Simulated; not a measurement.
# I3SeBe2, PBE: a self-consistent calculation at fixed positions

Program: an electronic-structure code (development build), plane waves with its own PAW datasets. The cell is a crystal's, with a point defect. It was generated, and needn't be a real material.

## Input

Lengths are in Å, energies in eV and positions fractional. Keys for the starting density, mixing and convergence are left out.

```yaml
crystal:
  lattice:
    - [-0.001494, 0.040908, 5.951184]
    - [5.880831, -0.010014, -0.001492]
    - [2.931758, 5.554719, -2.937985]
  atoms:
    - { symbol: I, position: [0.161814, 0.075287, 0.262259] }
    - { symbol: Se, position: [0.859467, 0.933719, 0.752681] }
    - { symbol: I, position: [0.340508, 0.376506, 0.756735] }
    - { symbol: I, position: [0.583109, 0.639108, 0.230014] }
    - { symbol: Be, position: [0.274342, 0.910097, 0.055756] }
    - { symbol: Be, position: [0.745773, 0.958088, 0.046222] }
kpoints:
  mp_grid: { grid: [4, 4, 3], shift: [0.5, 0.5, 0.0] }
magnetization:
  spin_polarized: false
scf:
  occupations: { method: fermi_dirac }
  lower_state_search: "off"
hamiltonian:
  pseudopotentials: { kind: paw }
  xc: pbe
basis:
  ecutwfc: 420
```

## Result

- Free energy: -28193.6057 eV per cell, -4698.9343 eV per atom (its zero depends on the PAW datasets)
- Energy extrapolated to zero smearing: -28193.5242 eV per cell
- Valence electrons: 71
- k-points at the start of the run: 24
- Spin: not polarised

Electrons near each atom are the smooth valence density's integral over a sphere (radii in Å: I 1.40, Se 1.40, Be 1.31). The spheres may overlap, only waves up to 11 Å⁻¹ are summed, and the values aren't ionic charges.

| Atom | Electrons |
|---|---|
| I 1 | 15.13 |
| Se 2 | 14.79 |
| I 3 | 15.03 |
| I 4 | 15.33 |
| Be 5 | 2.35 |
| Be 6 | 1.68 |

Long-wave Fourier components of the smooth valence density, as its integral over the cell times exp(-iG·r), in electrons:

| h k l | d, Å | Re | Im |
|---|---|---|---|
| 0 0 1 | 5.580 | 4.07 | -0.70 |
| 1 0 0 | 5.281 | -3.70 | -6.10 |
| 1 0 -1 | 5.221 | 1.54 | -4.54 |
| 0 1 0 | 5.210 | 8.45 | 1.15 |
| 0 1 1 | 5.195 | 8.57 | 0.91 |
| 1 -1 -1 | 4.184 | 11.8 | 0.02 |
| 1 1 0 | 4.182 | 4.20 | -0.31 |
| 1 -1 0 | 3.367 | 40.8 | 5.93 |
| 1 1 1 | 3.358 | -43.7 | -1.89 |
| 1 1 -1 | 3.335 | 43.9 | 2.07 |
| 1 -1 -2 | 3.328 | -41.8 | -5.90 |
| 1 0 1 | 3.174 | -5.36 | 6.11 |
| 0 1 -1 | 3.148 | -7.11 | 1.87 |
| 0 1 2 | 3.139 | -1.28 | 2.33 |

This state isn't known to be the ground state.
